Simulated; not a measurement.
# P2S7TaCs, PBEsol: a self-consistent calculation at fixed positions

Program: an electronic-structure code (development build), plane waves with its own PAW datasets. The cell is a known structure type with other elements put in, at an estimated volume, with no exact symmetry. It was generated, and needn't be a real material.

## Input

Lengths are in Å, energies in eV and positions fractional. Keys for the starting density, mixing and convergence are left out.

```yaml
crystal:
  lattice:
    - [4.0243288, 4.68092736, -0.0011617]
    - [4.18297824, -4.82429874, -0.1303815]
    - [1.0143154, -0.10636709, -6.71125193]
  atoms:
    - { symbol: P, position: [0.953984, 0.664199, 0.583772] }
    - { symbol: P, position: [0.337166, 0.080073, 0.41114] }
    - { symbol: S, position: [0.689361, 0.603193, 0.801695] }
    - { symbol: S, position: [0.378549, 0.344552, 0.225233] }
    - { symbol: S, position: [0.847957, 0.491817, 0.317835] }
    - { symbol: S, position: [0.480833, 0.171489, 0.646259] }
    - { symbol: S, position: [0.182617, 0.546169, 0.733886] }
    - { symbol: S, position: [0.431312, 0.806021, 0.28774] }
    - { symbol: S, position: [0.014601, 0.996717, 0.447518] }
    - { symbol: Ta, position: [0.495511, 0.493673, 0.478653] }
    - { symbol: Cs, position: [0.889033, 0.115182, 0.974331] }
kpoints:
  mp_grid: { grid: [3, 3, 3], shift: [0.5, 0.0, 0.5] }
magnetization:
  spin_polarized: false
scf:
  occupations: { method: fermi_dirac }
  lower_state_search: "off"
hamiltonian:
  pseudopotentials: { kind: paw }
  xc: pbesol
basis:
  ecutwfc: 420
```

## Result

- Free energy: -23070.8680 eV per cell, -2097.3516 eV per atom (its zero depends on the PAW datasets)
- Energy extrapolated to zero smearing: -23070.7905 eV per cell
- Valence electrons: 74
- k-points at the start of the run: 14
- Spin: not polarised

Electrons near each atom are the smooth valence density's integral over a sphere (radii in Å: P 1.39, S 1.32, Ta 1.40, Cs 1.40). The spheres may overlap, only waves up to 11 Å⁻¹ are summed, and the values aren't ionic charges.

| Atom | Electrons |
|---|---|
| P 1 | 5.26 |
| P 2 | 5.91 |
| S 3 | 5.39 |
| S 4 | 5.79 |
| S 5 | 5.34 |
| S 6 | 5.73 |
| S 7 | 5.53 |
| S 8 | 5.49 |
| S 9 | 5.62 |
| Ta 10 | 11.80 |
| Cs 11 | 6.69 |

Long-wave Fourier components of the smooth valence density, as its integral over the cell times exp(-iG·r), in electrons:

| h k l | d, Å | Re | Im |
|---|---|---|---|
| 0 0 1 | 6.692 | -20.2 | -2.80 |
| 0 1 0 | 6.252 | -11.9 | -2.89 |
| 1 0 0 | 6.072 | -8.97 | -0.54 |
| 0 1 1 | 4.938 | 5.86 | -5.52 |
| 1 0 1 | 4.757 | 6.26 | 10.7 |
| 1 -1 0 | 4.749 | 11.4 | -5.53 |
| 1 0 -1 | 4.276 | 12.5 | 1.53 |
| 0 1 -1 | 4.271 | 9.05 | 0.05 |
| 1 1 0 | 4.046 | 6.60 | 0.49 |
| 1 -1 -1 | 3.922 | -6.24 | 12.8 |
| 1 -1 1 | 3.826 | -6.42 | 8.74 |
| 1 1 1 | 3.747 | -8.90 | -3.69 |
| 0 0 2 | 3.346 | 0.77 | 6.17 |
| 1 1 -1 | 3.235 | 2.90 | 0.83 |

This state isn't known to be the ground state.
